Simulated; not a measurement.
# GdCuSi3, a composed functional: a self-consistent calculation at fixed positions

Program: an electronic-structure code (development build), plane waves with its own PAW datasets. The cell is a known structure type with other elements put in, at an estimated volume. It was generated, and needn't be a real material.

## Input

Lengths are in Å, energies in eV and positions fractional. Keys for the starting density, mixing and convergence are left out.

```yaml
crystal:
  lattice:
    - [0.0, 4.024239, 0.0]
    - [4.024239, 0.0, 0.0]
    - [2.012119, 2.012119, -5.145193]
  atoms:
    - { symbol: Gd, position: [0.11609, 0.11609, 0.76782] }
    - { symbol: Cu, position: [0.5141, 0.5141, 0.9718] }
    - { symbol: Si, position: [0.86627, 0.36627, 0.26746] }
    - { symbol: Si, position: [0.36627, 0.86627, 0.26746] }
    - { symbol: Si, position: [0.7359, 0.7359, 0.5282] }
kpoints:
  mp_grid: { grid: [5, 5, 4], shift: [0.5, 0.5, 0.0] }
magnetization:
  spin_polarized: false
scf:
  occupations: { method: fermi_dirac }
  lower_state_search: "off"
hamiltonian:
  pseudopotentials: { kind: paw }
  xc:
    exchange: { pbe: { weight: 1.0, kappa: 0.947, mu: 0.1261 } }
    correlation: pbe
basis:
  ecutwfc: 420
```

## Result

- Free energy: -17660.8543 eV per cell, -3532.1709 eV per atom (its zero depends on the PAW datasets)
- Energy extrapolated to zero smearing: -17660.4371 eV per cell
- Valence electrons: 49
- k-points at the start of the run: 33
- Spin: not polarised

Electrons near each atom are the smooth valence density's integral over a sphere (radii in Å: Gd 1.40, Cu 1.40, Si 1.40). The spheres may overlap, only waves up to 11 Å⁻¹ are summed, and the values aren't ionic charges.

| Atom | Electrons |
|---|---|
| Gd 1 | 15.88 |
| Cu 2 | 18.87 |
| Si 3 | 3.45 |
| Si 4 | 3.45 |
| Si 5 | 3.71 |

Long-wave Fourier components of the smooth valence density, as its integral over the cell times exp(-iG·r), in electrons:

| h k l | d, Å | Re | Im |
|---|---|---|---|
| 0 0 1 | 5.145 | 15.4 | 12.8 |
| 0 1 0 | 3.748 | -6.70 | -5.09 |
| 0 1 1 | 3.748 | -6.71 | 5.09 |
| 1 0 0 | 3.748 | -6.70 | -5.09 |
| 1 0 1 | 3.748 | -6.71 | 5.09 |
| 1 1 1 | 2.846 | 23.3 | 0.00 |
| 1 -1 0 | 2.846 | 23.3 | 0.00 |
| 0 1 -1 | 2.611 | -18.3 | -4.58 |
| 1 0 -1 | 2.611 | -18.3 | -4.58 |
| 0 1 2 | 2.611 | -18.3 | 4.58 |
| 1 0 2 | 2.611 | -18.3 | 4.58 |
| 0 0 2 | 2.573 | 3.22 | 6.79 |
| 1 1 0 | 2.490 | 13.6 | -12.1 |
| 1 1 2 | 2.490 | 13.6 | 12.1 |

This state isn't known to be the ground state.
